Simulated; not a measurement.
# Sn3Rh3Ba3, r2SCAN: a self-consistent calculation at fixed positions

Program: an electronic-structure code (development build), plane waves with its own PAW datasets. The cell is a known structure type with other elements put in, then strained and with its atoms displaced. It was generated, and needn't be a real material.

## Input

Lengths are in Å, energies in eV and positions fractional. Keys for the starting density, mixing and convergence are left out.

```yaml
crystal:
  lattice:
    - [3.9529, 7.007482, -0.017206]
    - [-4.032224, 7.05328, -0.013853]
    - [-0.001641, -0.008779, 4.039787]
  atoms:
    - { symbol: Sn, position: [0.761379, 0.203077, 0.492558] }
    - { symbol: Sn, position: [0.282011, 0.000824, 0.46781] }
    - { symbol: Sn, position: [0.016236, 0.753991, 0.516714] }
    - { symbol: Rh, position: [0.431902, 0.279282, 0.467842] }
    - { symbol: Rh, position: [0.647691, 0.658941, 0.494556] }
    - { symbol: Ba, position: [0.39598, 0.592585, 0.041851] }
    - { symbol: Ba, position: [0.582143, 0.98295, 0.01162] }
    - { symbol: Ba, position: [0.97589, 0.418918, 0.095196] }
    - { symbol: Rh, position: [0.992671, 0.985044, 0.001038] }
kpoints:
  mp_grid: { grid: [3, 3, 5], shift: [0.0, 0.0, 0.5] }
magnetization:
  spin_polarized: false
scf:
  occupations: { method: fermi_dirac }
  lower_state_search: "off"
hamiltonian:
  pseudopotentials: { kind: paw }
  xc: r2scan
basis:
  ecutwfc: 500
```

## Result

- Free energy: -55257.2213 eV per cell, -6139.6913 eV per atom (its zero depends on the PAW datasets)
- Energy extrapolated to zero smearing: -55257.1234 eV per cell
- Valence electrons: 123
- k-points at the start of the run: 23
- Spin: not polarised

Electrons near each atom are the smooth valence density's integral over a sphere (radii in Å: Sn 1.40, Rh 1.40, Ba 1.40). The spheres may overlap, only waves up to 11 Å⁻¹ are summed, and the values aren't ionic charges.

| Atom | Electrons |
|---|---|
| Sn 1 | 12.47 |
| Sn 2 | 12.29 |
| Sn 3 | 12.33 |
| Rh 4 | 16.43 |
| Rh 5 | 16.27 |
| Ba 6 | 7.51 |
| Ba 7 | 7.59 |
| Ba 8 | 7.45 |
| Rh 9 | 16.31 |

Long-wave Fourier components of the smooth valence density, as its integral over the cell times exp(-iG·r), in electrons:

| h k l | d, Å | Re | Im |
|---|---|---|---|
| 1 1 0 | 7.030 | 11.8 | 4.50 |
| 0 1 0 | 6.977 | 15.0 | 1.07 |
| 1 0 0 | 6.910 | -2.66 | 5.99 |
| 1 2 0 | 4.062 | 24.0 | -1.48 |
| 0 0 1 | 4.040 | -28.1 | -9.37 |
| 2 1 0 | 4.022 | 20.8 | 8.09 |
| 1 -1 0 | 3.992 | 14.1 | -16.9 |
| 2 2 0 | 3.515 | -8.96 | 17.3 |
| 1 1 -1 | 3.509 | 10.2 | -2.78 |
| 0 1 -1 | 3.498 | 10.5 | 1.94 |
| 1 1 1 | 3.496 | 6.16 | 0.90 |
| 0 1 1 | 3.494 | 2.62 | 4.78 |
| 1 0 -1 | 3.492 | 20.7 | -5.92 |
| 0 2 0 | 3.489 | -3.91 | -8.65 |

This state isn't known to be the ground state.
